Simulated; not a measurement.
# Pb2Cr2F6, r2SCAN +U: a self-consistent calculation at fixed positions

Program: an electronic-structure code (development build), plane waves with its own PAW datasets. The cell is a known structure type with other elements put in, at an estimated volume. It was generated, and needn't be a real material.

## Input

Lengths are in Å, energies in eV and positions fractional. Keys for the starting density, mixing and convergence are left out.

```yaml
crystal:
  lattice:
    - [3.98539146, 3.98539146, 0.0]
    - [3.98539146, -3.98539146, 0.0]
    - [0.0, 0.0, 4.22670112]
  atoms:
    - { symbol: Pb, position: [0.0, 0.0, 0.0] }
    - { symbol: Pb, position: [0.5, 0.5, 0.0] }
    - { symbol: Cr, position: [0.0, 0.5, 0.5368], spin: 3.0 }
    - { symbol: Cr, position: [0.5, 0.0, 0.5368], spin: 3.0 }
    - { symbol: F, position: [0.0, 0.5, 0.11] }
    - { symbol: F, position: [0.5, 0.0, 0.11] }
    - { symbol: F, position: [0.25, 0.25, 0.609] }
    - { symbol: F, position: [0.75, 0.75, 0.609] }
    - { symbol: F, position: [0.25, 0.75, 0.609] }
    - { symbol: F, position: [0.75, 0.25, 0.609] }
kpoints:
  mp_grid: { grid: [3, 3, 4], shift: [0.5, 0.5, 0.0] }
magnetization:
  spin_polarized: true
scf:
  occupations: { method: fermi_dirac }
hamiltonian:
  pseudopotentials: { kind: paw }
  xc: r2scan
  hubbard:
    projectors: all-electron-ortho-atomic
    sites: [{ species: Cr, l: d, u_eff: 2.75 }]
basis:
  ecutwfc: 500
```

## Result

- Free energy: -35465.0554 eV per cell, -3546.5055 eV per atom (its zero depends on the PAW datasets)
- Energy extrapolated to zero smearing: -35464.9954 eV per cell
- Valence electrons: 98
- k-points at the start of the run: 19 (the crystal's symmetry wasn't imposed)
- Spin: collinear
- Total spin moment of the cell: about 8.9 μB

Electrons near each atom are the smooth valence density's integral over a sphere (radii in Å: Pb 1.40, Cr 1.40, F 0.96). The spheres may overlap, only waves up to 11 Å⁻¹ are summed, and the values aren't ionic charges. The spin moments are the program's own, from other spheres that don't overlap.

| Atom | Electrons | Spin moment, μB |
|---|---|---|
| Pb 1 | 11.86 | 0.09 |
| Pb 2 | 11.86 | 0.09 |
| Cr 3 | 13.88 | 2.92 |
| Cr 4 | 13.88 | 2.92 |
| F 5 | 6.80 | 0.07 |
| F 6 | 6.80 | 0.07 |
| F 7 | 6.79 | 0.06 |
| F 8 | 6.79 | 0.06 |
| F 9 | 6.79 | 0.06 |
| F 10 | 6.79 | 0.06 |

Long-wave Fourier components of the smooth valence density, as its integral over the cell times exp(-iG·r), in electrons:

| h k l | d, Å | Re | Im |
|---|---|---|---|
| 0 0 1 | 4.227 | -11.6 | 12.7 |
| 1 -1 0 | 3.985 | -15.1 | 0.00 |
| 1 1 0 | 3.985 | -15.1 | 0.00 |
| 1 -1 1 | 2.900 | 24.0 | 2.63 |
| 1 -1 -1 | 2.900 | 24.0 | -2.63 |
| 1 1 1 | 2.900 | 24.0 | 2.63 |
| 1 1 -1 | 2.900 | 24.0 | -2.63 |
| 0 2 0 | 2.818 | 21.5 | 0.00 |
| 2 0 0 | 2.818 | 21.5 | 0.00 |
| 1 -2 0 | 2.521 | -0.11 | 0.00 |
| 1 2 0 | 2.521 | 0.11 | 0.00 |
| 2 1 0 | 2.521 | -0.11 | 0.00 |
| 2 -1 0 | 2.521 | 0.11 | 0.00 |
| 0 2 1 | 2.345 | 17.4 | -14.2 |

This state isn't known to be the ground state.
